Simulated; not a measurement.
# Ti2N2Br2, PBE0: a self-consistent calculation at fixed positions

Program: an electronic-structure code (development build), plane waves with its own PAW datasets. The cell matches entry 1537489 of the Crystallography Open Database, at 1.003 times its volume per atom.

## Input

Lengths are in Å, energies in eV and positions fractional. Keys for the starting density, mixing and convergence are left out.

```yaml
crystal:
  lattice:
    - [3.931405, 0.0, 0.0]
    - [0.0, 3.352757, 0.0]
    - [0.0, 0.0, 8.341346]
  atoms:
    - { symbol: Ti, position: [0.0, 0.5, 0.08], spin: 1.0 }
    - { symbol: Ti, position: [0.5, 0.0, 0.92], spin: 1.0 }
    - { symbol: "N", position: [0.0, 0.0, 0.95] }
    - { symbol: "N", position: [0.5, 0.5, 0.05] }
    - { symbol: Br, position: [0.0, 0.0, 0.33] }
    - { symbol: Br, position: [0.5, 0.5, 0.67] }
kpoints:
  mp_grid: { grid: [5, 5, 2], shift: [0, 0, 0] }
magnetization:
  spin_polarized: true
scf:
  occupations: { method: fermi_dirac }
hamiltonian:
  pseudopotentials: { kind: paw }
  xc: pbe0
total_charge: 2
basis:
  ecutwfc: 420
```

## Result

- Free energy: -11355.3521 eV per cell, -1892.5587 eV per atom (its zero depends on the PAW datasets)
- Energy extrapolated to zero smearing: -11355.3481 eV per cell
- Valence electrons: 46
- k-points at the start of the run: 18
- Spin: collinear
- Total spin moment of the cell: about -1.9 μB

Electrons near each atom are the smooth valence density's integral over a sphere (radii in Å: Ti 1.40, N 1.02, Br 1.40). The spheres may overlap, only waves up to 11 Å⁻¹ are summed, and the values aren't ionic charges. The spin moments are the program's own, from other spheres that don't overlap.

| Atom | Electrons | Spin moment, μB |
|---|---|---|
| Ti 1 | 11.38 | 0.03 |
| Ti 2 | 11.38 | 0.03 |
| N 3 | 4.98 | -0.10 |
| N 4 | 4.98 | -0.08 |
| Br 5 | 5.65 | -0.67 |
| Br 6 | 5.65 | -0.68 |

Long-wave Fourier components of the smooth valence density, as its integral over the cell times exp(-iG·r), in electrons:

| h k l | d, Å | Re | Im |
|---|---|---|---|
| 0 0 1 | 8.341 | 22.4 | -0.02 |
| 0 0 2 | 4.171 | 11.7 | 0.03 |
| 1 0 0 | 3.931 | -0.05 | 0.00 |
| 1 0 1 | 3.556 | 0.01 | -11.6 |
| 1 0 -1 | 3.556 | 0.01 | 11.6 |
| 0 1 0 | 3.353 | 0.04 | 0.00 |
| 0 1 1 | 3.111 | -0.02 | 4.21 |
| 0 1 -1 | 3.111 | -0.02 | -4.21 |
| 1 0 2 | 2.861 | 0.02 | -3.48 |
| 1 0 -2 | 2.861 | 0.02 | 3.48 |
| 0 0 3 | 2.780 | 9.24 | 0.00 |
| 0 1 2 | 2.613 | -0.02 | 17.4 |
| 0 1 -2 | 2.613 | -0.02 | -17.4 |
| 1 1 0 | 2.551 | -2.56 | 0.00 |

This state isn't known to be the ground state. A hybrid can settle in a wrong state on a partly filled d or f shell, so these values are doubtful.
